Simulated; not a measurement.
# CsIBr3, a composed functional: a self-consistent calculation at fixed positions

Program: an electronic-structure code (development build), plane waves with its own PAW datasets. The cell is a known structure type with other elements put in, then strained and with its atoms displaced. It was generated, and needn't be a real material.

## Input

Lengths are in Å, energies in eV and positions fractional. Keys for the starting density, mixing and convergence are left out.

```yaml
crystal:
  lattice:
    - [3.883807, 2.24553, 3.075266]
    - [-3.761847, 2.097251, 3.030731]
    - [-0.067434, -4.566926, 3.211543]
  atoms:
    - { symbol: Cs, position: [0.304201, 0.352547, 0.293147] }
    - { symbol: I, position: [0.771239, 0.820667, 0.831948] }
    - { symbol: Br, position: [0.830753, 0.41853, 0.778756] }
    - { symbol: Br, position: [0.806141, 0.805203, 0.373978] }
    - { symbol: Br, position: [0.396843, 0.836345, 0.836684] }
kpoints:
  mp_grid: { grid: [4, 4, 3], shift: [0.0, 0.5, 0.5] }
magnetization:
  spin_polarized: false
scf:
  occupations: { method: methfessel_paxton, width: 0.0633 }
  lower_state_search: "off"
hamiltonian:
  pseudopotentials: { kind: paw }
  xc: { exchange: r2scan, correlation: pbesol }
basis:
  ecutwfc: 500
```

## Result

- Free energy: -21625.8742 eV per cell, -4325.1748 eV per atom (its zero depends on the PAW datasets)
- Energy extrapolated to zero smearing: -21625.8739 eV per cell
- Valence electrons: 47
- k-points at the start of the run: 24
- Spin: not polarised

Electrons near each atom are the smooth valence density's integral over a sphere (radii in Å: Cs 1.40, I 1.40, Br 1.40). The spheres may overlap, only waves up to 11 Å⁻¹ are summed, and the values aren't ionic charges.

| Atom | Electrons |
|---|---|
| Cs 1 | 6.69 |
| I 2 | 15.95 |
| Br 3 | 6.53 |
| Br 4 | 6.30 |
| Br 5 | 6.70 |

Long-wave Fourier components of the smooth valence density, as its integral over the cell times exp(-iG·r), in electrons:

| h k l | d, Å | Re | Im |
|---|---|---|---|
| 0 0 1 | 5.582 | 5.22 | 12.3 |
| 1 0 0 | 5.437 | 0.19 | 14.9 |
| 0 1 0 | 5.265 | 2.38 | 14.7 |
| 1 0 -1 | 3.936 | 12.0 | 2.63 |
| 0 1 1 | 3.856 | -8.27 | 9.38 |
| 1 0 1 | 3.855 | -14.1 | 4.64 |
| 1 -1 0 | 3.821 | 12.5 | 4.33 |
| 0 1 -1 | 3.804 | 13.5 | 0.62 |
| 1 1 0 | 3.745 | -14.8 | 4.80 |
| 1 -1 -1 | 3.189 | 1.09 | 3.52 |
| 1 -1 1 | 3.117 | -1.31 | -0.01 |
| 1 1 -1 | 3.117 | -6.61 | 2.32 |
| 1 1 1 | 3.103 | 2.59 | -5.18 |
| 0 0 2 | 2.791 | -10.4 | 15.0 |

This state isn't known to be the ground state.
